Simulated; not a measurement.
# Li2O2Cu, a composed functional: a self-consistent calculation at fixed positions

Program: an electronic-structure code (development build), plane waves with its own PAW datasets. The cell matches entry 1540095 of the Crystallography Open Database, at 0.986 times its volume per atom.

## Input

Lengths are in Å, energies in eV and positions fractional. Keys for the starting density, mixing and convergence are left out.

```yaml
crystal:
  lattice:
    - [-1.80771437, 1.41369216, 4.64047376]
    - [1.80771437, -1.41369216, 4.64047376]
    - [1.80771437, 1.41369216, -4.64047376]
  atoms:
    - { symbol: Li, position: [0.7187, 0.7187, 0.0] }
    - { symbol: Li, position: [0.2813, 0.2813, 0.0] }
    - { symbol: O, position: [0.6427, 0.1427, 0.5] }
    - { symbol: O, position: [0.3573, 0.8573, 0.5] }
    - { symbol: Cu, position: [0.0, 0.0, 0.0] }
kpoints:
  mp_grid: { grid: [7, 5, 8], shift: [0.5, 0.0, 0.0] }
magnetization:
  spin_polarized: false
scf:
  occupations: { method: fermi_dirac }
  lower_state_search: "off"
hamiltonian:
  pseudopotentials: { kind: paw }
  xc: { exchange: slater, correlation: lyp }
basis:
  ecutwfc: 420
```

## Result

- Free energy: -8020.9239 eV per cell, -1604.1848 eV per atom (its zero depends on the PAW datasets)
- Energy extrapolated to zero smearing: -8020.8761 eV per cell
- Valence electrons: 37
- k-points at the start of the run: 141
- Spin: not polarised

Electrons near each atom are the smooth valence density's integral over a sphere (radii in Å: Li 1.40, O 0.95, Cu 1.40). The spheres may overlap, only waves up to 11 Å⁻¹ are summed, and the values aren't ionic charges.

| Atom | Electrons |
|---|---|
| Li 1 | 4.12 |
| Li 2 | 4.12 |
| O 3 | 5.65 |
| O 4 | 5.65 |
| Cu 5 | 19.21 |

Long-wave Fourier components of the smooth valence density, as its integral over the cell times exp(-iG·r), in electrons:

| h k l | d, Å | Re | Im |
|---|---|---|---|
| 1 1 -1 | 4.641 | 9.95 | 0.00 |
| 0 1 0 | 3.369 | 20.3 | 0.00 |
| 1 0 -1 | 3.369 | 20.3 | 0.00 |
| 0 1 -1 | 2.705 | 7.86 | 0.00 |
| 1 0 0 | 2.705 | 7.86 | 0.00 |
| 1 2 -1 | 2.351 | 7.95 | 0.00 |
| 2 1 -2 | 2.351 | 7.95 | 0.00 |
| 2 2 -2 | 2.320 | 8.52 | 0.00 |
| 0 0 1 | 2.227 | 8.65 | 0.00 |
| 1 -1 0 | 2.227 | 8.65 | 0.00 |
| 1 2 -2 | 2.087 | 19.2 | 0.00 |
| 2 1 -1 | 2.087 | 19.2 | 0.00 |
| 0 2 -1 | 2.008 | 9.96 | 0.00 |
| 1 1 0 | 2.008 | 9.96 | 0.00 |

This state isn't known to be the ground state.
